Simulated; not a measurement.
# WCl6, HSE06: a self-consistent calculation at fixed positions

Program: an electronic-structure code (development build), plane waves with its own PAW datasets. The cell is strained, with displaced atoms. It was generated, and needn't be a real material.

## Input

Lengths are in Å, energies in eV and positions fractional. Keys for the starting density, mixing and convergence are left out.

```yaml
crystal:
  lattice:
    - [3.167589, 5.469688, 0.197361]
    - [-3.134705, 5.450702, 0.147893]
    - [-3.100489, 1.992614, 5.590739]
  atoms:
    - { symbol: W, position: [0.995432, 0.00395, 0.011343] }
    - { symbol: Cl, position: [0.376947, 0.856979, 0.24298] }
    - { symbol: Cl, position: [0.756268, 0.230274, 0.224368] }
    - { symbol: Cl, position: [0.05407, 0.561496, 0.172362] }
    - { symbol: Cl, position: [0.607809, 0.164527, 0.74918] }
    - { symbol: Cl, position: [0.240589, 0.807522, 0.809809] }
    - { symbol: Cl, position: [0.913587, 0.434847, 0.776543] }
kpoints:
  mp_grid: { grid: [2, 3, 2], shift: [0, 0, 0] }
magnetization:
  spin_polarized: false
scf:
  occupations: { method: fermi_dirac, width: 0.045 }
hamiltonian:
  pseudopotentials: { kind: paw }
  xc: hse06
total_charge: -1
basis:
  ecutwfc: 420
```

## Result

The hybrid ran on the mesh above. Its free energy and density were then corrected to a 4×4×3 mesh, by adding the change that a PBE run showed between the two meshes.

- Free energy: -16866.9232 eV per cell, -2409.5605 eV per atom (its zero depends on the PAW datasets)
- Valence electrons: 57
- k-points at the start of the run: 8
- Spin: not polarised

Electrons near each atom are the smooth valence density's integral over a sphere (radii in Å: W 1.40, Cl 1.28). The spheres may overlap, only waves up to 11 Å⁻¹ are summed, and the values aren't ionic charges.

| Atom | Electrons |
|---|---|
| W 1 | 12.60 |
| Cl 2 | 6.26 |
| Cl 3 | 6.25 |
| Cl 4 | 6.35 |
| Cl 5 | 6.25 |
| Cl 6 | 6.33 |
| Cl 7 | 6.44 |

Long-wave Fourier components of the smooth valence density, as its integral over the cell times exp(-iG·r), in electrons:

| h k l | d, Å | Re | Im |
|---|---|---|---|
| 0 0 1 | 5.549 | 17.9 | -0.51 |
| 1 0 0 | 5.267 | 12.9 | 0.94 |
| 0 1 1 | 5.202 | 11.3 | 0.99 |
| 1 1 0 | 5.085 | 15.6 | -1.96 |
| 1 1 1 | 4.701 | 9.14 | -0.33 |
| 0 1 0 | 4.518 | 9.02 | -1.14 |
| 1 0 -1 | 4.477 | 13.9 | -0.37 |
| 1 0 1 | 3.387 | 9.46 | -1.77 |
| 0 1 2 | 3.336 | 5.41 | 3.20 |
| 1 1 -1 | 3.210 | 8.79 | 0.49 |
| 2 1 0 | 3.155 | -1.23 | -0.32 |
| 1 -1 -1 | 3.151 | -1.01 | -0.04 |
| 1 2 1 | 3.141 | -6.85 | -0.38 |
| 1 1 2 | 2.926 | 6.95 | 3.34 |

This state isn't known to be the ground state.
